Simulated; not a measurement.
# Li2S4, a composed functional: a self-consistent calculation at fixed positions

Program: an electronic-structure code (development build), plane waves with its own PAW datasets. The cell is a known structure type with other elements put in, then strained and with its atoms displaced. It was generated, and needn't be a real material.

## Input

Lengths are in Å, energies in eV and positions fractional. Keys for the starting density, mixing and convergence are left out.

```yaml
crystal:
  lattice:
    - [0.012827, 3.402584, 3.520316]
    - [3.543142, -0.006576, 3.539719]
    - [3.629389, 3.508234, -0.092822]
  atoms:
    - { symbol: Li, position: [0.02681, 0.006134, 0.997768] }
    - { symbol: Li, position: [0.256071, 0.272231, 0.225188] }
    - { symbol: S, position: [0.634724, 0.625833, 0.600998] }
    - { symbol: S, position: [0.063009, 0.630228, 0.646931] }
    - { symbol: S, position: [0.682494, 0.56539, 0.117032] }
    - { symbol: S, position: [0.663352, 0.110329, 0.629843] }
kpoints:
  mp_grid: { grid: [3, 3, 3], shift: [0, 0, 0] }
magnetization:
  spin_polarized: false
scf:
  occupations: { method: fermi_dirac }
hamiltonian:
  pseudopotentials: { kind: paw }
  xc:
    exchange: pbe
    correlation: pbe
    exx: { coeff: 0.268, omega: 0.278 }
total_charge: -1
basis:
  ecutwfc: 420
```

## Result

The hybrid ran on the mesh above. Its free energy and density were then corrected to a 5×5×4 mesh, by adding the change that a PBE run showed between the two meshes.

- Free energy: -4008.4013 eV per cell, -668.0669 eV per atom (its zero depends on the PAW datasets)
- Valence electrons: 31
- k-points at the start of the run: 14
- Spin: not polarised

Electrons near each atom are the smooth valence density's integral over a sphere (radii in Å: Li 1.40, S 1.32). The spheres may overlap, only waves up to 11 Å⁻¹ are summed, and the values aren't ionic charges.

| Atom | Electrons |
|---|---|
| Li 1 | 2.62 |
| Li 2 | 2.60 |
| S 3 | 5.60 |
| S 4 | 5.77 |
| S 5 | 5.60 |
| S 6 | 5.61 |

Long-wave Fourier components of the smooth valence density, as its integral over the cell times exp(-iG·r), in electrons:

| h k l | d, Å | Re | Im |
|---|---|---|---|
| 0 0 1 | 4.194 | -2.85 | 3.59 |
| 0 1 0 | 4.061 | -4.10 | 2.40 |
| 1 1 1 | 4.051 | -3.14 | -3.62 |
| 1 0 0 | 4.028 | -0.60 | 5.67 |
| 0 1 1 | 3.578 | -1.64 | -0.31 |
| 1 1 0 | 3.575 | -0.81 | -0.36 |
| 1 0 1 | 3.456 | -0.33 | -0.66 |
| 1 0 -1 | 2.554 | 3.36 | -1.48 |
| 0 1 -1 | 2.525 | 3.07 | -1.60 |
| 1 1 2 | 2.521 | 3.06 | -0.94 |
| 1 2 1 | 2.504 | 2.82 | 0.47 |
| 1 -1 0 | 2.452 | 2.75 | -1.27 |
| 2 1 1 | 2.447 | 2.88 | -2.85 |
| 0 1 2 | 2.186 | 2.45 | 3.43 |

This state isn't known to be the ground state.
